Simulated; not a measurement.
# C4H6, HSE06: a self-consistent calculation at fixed positions

Program: an electronic-structure code (development build), plane waves with its own PAW datasets. The cell is strained, with displaced atoms. It was generated, and needn't be a real material.

## Input

Lengths are in Å, energies in eV and positions fractional. Keys for the starting density, mixing and convergence are left out.

```yaml
crystal:
  lattice:
    - [3.499319, 3.140065, -0.013552]
    - [3.519942, -3.162937, 0.007143]
    - [0.770224, 0.010334, -3.907739]
  atoms:
    - { symbol: C, position: [0.067158, 0.081143, 0.901979] }
    - { symbol: C, position: [0.939033, 0.893962, 0.078034] }
    - { symbol: C, position: [0.273374, 0.257335, 0.733821] }
    - { symbol: C, position: [0.731399, 0.717817, 0.299453] }
    - { symbol: H, position: [0.29488, 0.253908, 0.426477] }
    - { symbol: H, position: [0.730875, 0.744536, 0.564037] }
    - { symbol: H, position: [0.47727, 0.226731, 0.753507] }
    - { symbol: H, position: [0.784428, 0.518251, 0.221109] }
    - { symbol: H, position: [0.510409, 0.787214, 0.240158] }
    - { symbol: H, position: [0.227164, 0.484485, 0.749474] }
kpoints:
  mp_grid: { grid: [2, 2, 3], shift: [0, 0, 0] }
magnetization:
  spin_polarized: false
scf:
  occupations: { method: fermi_dirac, width: 0.0971 }
hamiltonian:
  pseudopotentials: { kind: paw }
  xc: hse06
basis:
  ecutwfc: 420
```

## Result

The hybrid ran on the mesh above. Its free energy and density were then corrected to a 4×4×5 mesh, by adding the change that a PBE run showed between the two meshes.

- Free energy: -1097.5925 eV per cell, -109.7592 eV per atom (its zero depends on the PAW datasets)
- Valence electrons: 22
- k-points at the start of the run: 8
- Spin: not polarised

Electrons near each atom are the smooth valence density's integral over a sphere (radii in Å: C 1.06, H 0.66). The spheres may overlap, only waves up to 11 Å⁻¹ are summed, and the values aren't ionic charges.

| Atom | Electrons |
|---|---|
| C 1 | 4.76 |
| C 2 | 4.63 |
| C 3 | 4.87 |
| C 4 | 4.77 |
| H 5 | 0.74 |
| H 6 | 0.88 |
| H 7 | 1.04 |
| H 8 | 0.95 |
| H 9 | 0.85 |
| H 10 | 0.88 |

Long-wave Fourier components of the smooth valence density, as its integral over the cell times exp(-iG·r), in electrons:

| h k l | d, Å | Re | Im |
|---|---|---|---|
| 0 1 0 | 4.667 | 3.19 | 0.34 |
| 1 0 0 | 4.631 | 3.39 | -0.16 |
| 0 0 1 | 3.907 | 2.52 | 0.41 |
| 1 1 0 | 3.443 | -4.32 | -0.01 |
| 1 0 1 | 3.208 | 11.1 | -0.31 |
| 0 1 1 | 3.202 | 10.9 | 0.52 |
| 1 -1 0 | 3.151 | 10.9 | -1.05 |
| 1 1 1 | 2.875 | 2.53 | 0.36 |
| 0 1 -1 | 2.825 | -3.11 | -0.66 |
| 1 0 -1 | 2.805 | -2.31 | -0.52 |
| 1 -1 1 | 2.461 | 0.93 | 0.16 |
| 1 -1 -1 | 2.445 | 1.54 | -0.62 |
| 1 1 -1 | 2.365 | 4.97 | 0.09 |
| 0 2 0 | 2.333 | -2.82 | -0.27 |

This state isn't known to be the ground state.
